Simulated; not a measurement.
# F6CoSn, PBE with spin-orbit coupling: a self-consistent calculation at fixed positions

Program: an electronic-structure code (development build), plane waves with its own PAW datasets. The cell matches entry 1537435 of the Crystallography Open Database, at 0.991 times its volume per atom.

## Input

Lengths are in Å, energies in eV and positions fractional. Keys for the starting density, mixing and convergence are left out.

```yaml
crystal:
  lattice:
    - [5.195771, 0.0, 0.0]
    - [-2.597885, 4.499671, 0.0]
    - [0.0, -2.999777, 4.630757]
  atoms:
    - { symbol: F, position: [0.421, 0.23, 0.249] }
    - { symbol: F, position: [0.019, 0.44, 0.249] }
    - { symbol: F, position: [0.809, 0.828, 0.249] }
    - { symbol: F, position: [0.579, 0.77, 0.751] }
    - { symbol: F, position: [0.981, 0.56, 0.751] }
    - { symbol: F, position: [0.191, 0.172, 0.751] }
    - { symbol: Co, position: [0.5, 0.0, 0.5], spin: 3, spin_axis: [1.0, 0.0, 0.0] }
    - { symbol: Sn, position: [0.0, 0.0, 0.0] }
kpoints:
  mp_grid: { grid: [4, 5, 4], shift: [0.5, 0.0, 0.0] }
magnetization:
  noncollinear: true
  spin_orbit: true
scf:
  occupations: { method: methfessel_paxton, width: 0.0243 }
hamiltonian:
  pseudopotentials: { kind: paw_fr }
  xc: pbe
basis:
  ecutwfc: 420
```

## Result

- Free energy: -16001.8753 eV per cell, -2000.2344 eV per atom (its zero depends on the PAW datasets)
- Energy extrapolated to zero smearing: -16001.8753 eV per cell
- Valence electrons: 73
- k-points at the start of the run: 40
- Spin: spinor wavefunctions
- Total spin moment of the cell: about (1.8, -1.5, 1.9) μB

Electrons near each atom are the smooth valence density's integral over a sphere (radii in Å: F 0.96, Co 1.39, Sn 1.40). The spheres may overlap, only waves up to 11 Å⁻¹ are summed, and the values aren't ionic charges. The spin moments are the program's own, under a smooth weight round each atom that overlaps its neighbours', so an atom can show some of a neighbour's spin and they needn't add up to the total.

| Atom | Electrons | Spin moment (x, y, z), μB |
|---|---|---|
| F 1 | 6.70 | 0.03, -0.03, 0.03 |
| F 2 | 6.70 | 0.03, -0.03, 0.03 |
| F 3 | 6.70 | 0.03, -0.03, 0.03 |
| F 4 | 6.70 | 0.03, -0.03, 0.03 |
| F 5 | 6.70 | 0.03, -0.03, 0.03 |
| F 6 | 6.70 | 0.03, -0.03, 0.03 |
| Co 7 | 15.40 | 1.53, -1.28, 1.70 |
| Sn 8 | 12.88 | 0.01, 0.00, 0.01 |

Long-wave Fourier components of the smooth valence density, as its integral over the cell times exp(-iG·r), in electrons:

| h k l | d, Å | Re | Im |
|---|---|---|---|
| 0 0 1 | 4.631 | -3.68 | 0.00 |
| 1 0 0 | 4.281 | 1.99 | 0.00 |
| 1 -1 0 | 4.281 | 1.99 | 0.00 |
| 0 1 -1 | 4.281 | 1.99 | 0.00 |
| 0 1 0 | 3.776 | 18.8 | 0.00 |
| 1 0 -1 | 3.776 | 18.8 | 0.00 |
| 1 -1 1 | 3.776 | 18.8 | 0.00 |
| 1 0 1 | 2.749 | 22.8 | 0.00 |
| 1 -1 -1 | 2.749 | 22.8 | 0.00 |
| 0 1 -2 | 2.749 | 22.8 | 0.00 |
| 1 1 -1 | 2.598 | 5.23 | 0.00 |
| 1 -2 1 | 2.598 | 5.23 | 0.00 |
| 2 -1 0 | 2.598 | 5.23 | 0.00 |
| 0 1 1 | 2.364 | -8.95 | 0.00 |

This state isn't known to be the ground state.
